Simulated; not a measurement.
# Ti10As4Fe2, a composed functional: a self-consistent calculation at fixed positions

Program: an electronic-structure code (development build), plane waves with its own PAW datasets. The cell is a known structure type with other elements put in, then strained and with its atoms displaced. It was generated, and needn't be a real material.

## Input

Lengths are in Å, energies in eV and positions fractional. Keys for the starting density, mixing and convergence are left out.

```yaml
crystal:
  lattice:
    - [0.021213, 0.019339, 4.886709]
    - [4.927706, -4.881241, 2.445232]
    - [4.915413, 4.890162, -2.402739]
  atoms:
    - { symbol: Ti, position: [0.730334, 0.50391, 0.47645] }
    - { symbol: Ti, position: [0.232757, 0.509713, 0.49849] }
    - { symbol: As, position: [0.658461, 0.500184, 0.8123] }
    - { symbol: As, position: [0.17079, 0.190503, 0.491587] }
    - { symbol: As, position: [0.318252, 0.492772, 0.181927] }
    - { symbol: As, position: [0.830178, 0.805125, 0.478699] }
    - { symbol: Ti, position: [0.217814, 0.847324, 0.282821] }
    - { symbol: Ti, position: [0.064819, 0.708414, 0.85947] }
    - { symbol: Ti, position: [0.794448, 0.126078, 0.689731] }
    - { symbol: Ti, position: [0.908369, 0.288188, 0.148867] }
    - { symbol: Ti, position: [0.286982, 0.283027, 0.854765] }
    - { symbol: Ti, position: [0.444552, 0.844352, 0.732984] }
    - { symbol: Ti, position: [0.699488, 0.701688, 0.135399] }
    - { symbol: Ti, position: [0.559148, 0.130524, 0.289262] }
    - { symbol: Fe, position: [0.281826, 0.985271, 0.988844] }
    - { symbol: Fe, position: [0.767412, 0.001768, 0.009315] }
kpoints:
  mp_grid: { grid: [4, 3, 3], shift: [0.0, 0.0, 0.5] }
magnetization:
  spin_polarized: false
scf:
  occupations: { method: fermi_dirac }
  lower_state_search: "off"
hamiltonian:
  pseudopotentials: { kind: paw }
  xc:
    exchange: { pbe: { weight: 1.0, kappa: 0.615, mu: 0.1453 } }
    correlation: pbe
basis:
  ecutwfc: 420
```

## Result

- Free energy: -52940.7300 eV per cell, -3308.7956 eV per atom (its zero depends on the PAW datasets)
- Energy extrapolated to zero smearing: -52940.4250 eV per cell
- Valence electrons: 212
- k-points at the start of the run: 19
- Spin: not polarised

Electrons near each atom are the smooth valence density's integral over a sphere (radii in Å: Ti 1.40, As 1.40, Fe 1.40). The spheres may overlap, only waves up to 11 Å⁻¹ are summed, and the values aren't ionic charges.

| Atom | Electrons |
|---|---|
| Ti 1 | 11.52 |
| Ti 2 | 11.57 |
| As 3 | 14.47 |
| As 4 | 14.50 |
| As 5 | 14.55 |
| As 6 | 14.60 |
| Ti 7 | 11.10 |
| Ti 8 | 11.08 |
| Ti 9 | 10.98 |
| Ti 10 | 11.11 |
| Ti 11 | 11.04 |
| Ti 12 | 11.22 |
| Ti 13 | 11.21 |
| Ti 14 | 11.15 |
| Fe 15 | 16.33 |
| Fe 16 | 16.23 |

Long-wave Fourier components of the smooth valence density, as its integral over the cell times exp(-iG·r), in electrons:

| h k l | d, Å | Re | Im |
|---|---|---|---|
| 0 0 1 | 6.947 | 8.95 | -4.11 |
| 0 1 0 | 6.935 | 6.83 | 3.57 |
| 0 1 1 | 4.921 | 15.9 | 3.60 |
| 0 1 -1 | 4.895 | 17.3 | 1.46 |
| 1 1 0 | 4.392 | -4.64 | 0.25 |
| 1 0 0 | 4.386 | -3.04 | 0.50 |
| 1 0 -1 | 4.362 | -3.09 | 0.43 |
| 1 1 -1 | 4.358 | -0.35 | -2.78 |
| 0 0 2 | 3.474 | 11.4 | 6.25 |
| 0 2 0 | 3.468 | 11.3 | -1.66 |
| 1 1 1 | 3.288 | 16.5 | -0.42 |
| 1 0 1 | 3.282 | -13.3 | -2.55 |
| 1 2 0 | 3.274 | -10.4 | 1.29 |
| 1 -1 0 | 3.267 | 11.8 | 2.14 |

This state isn't known to be the ground state.
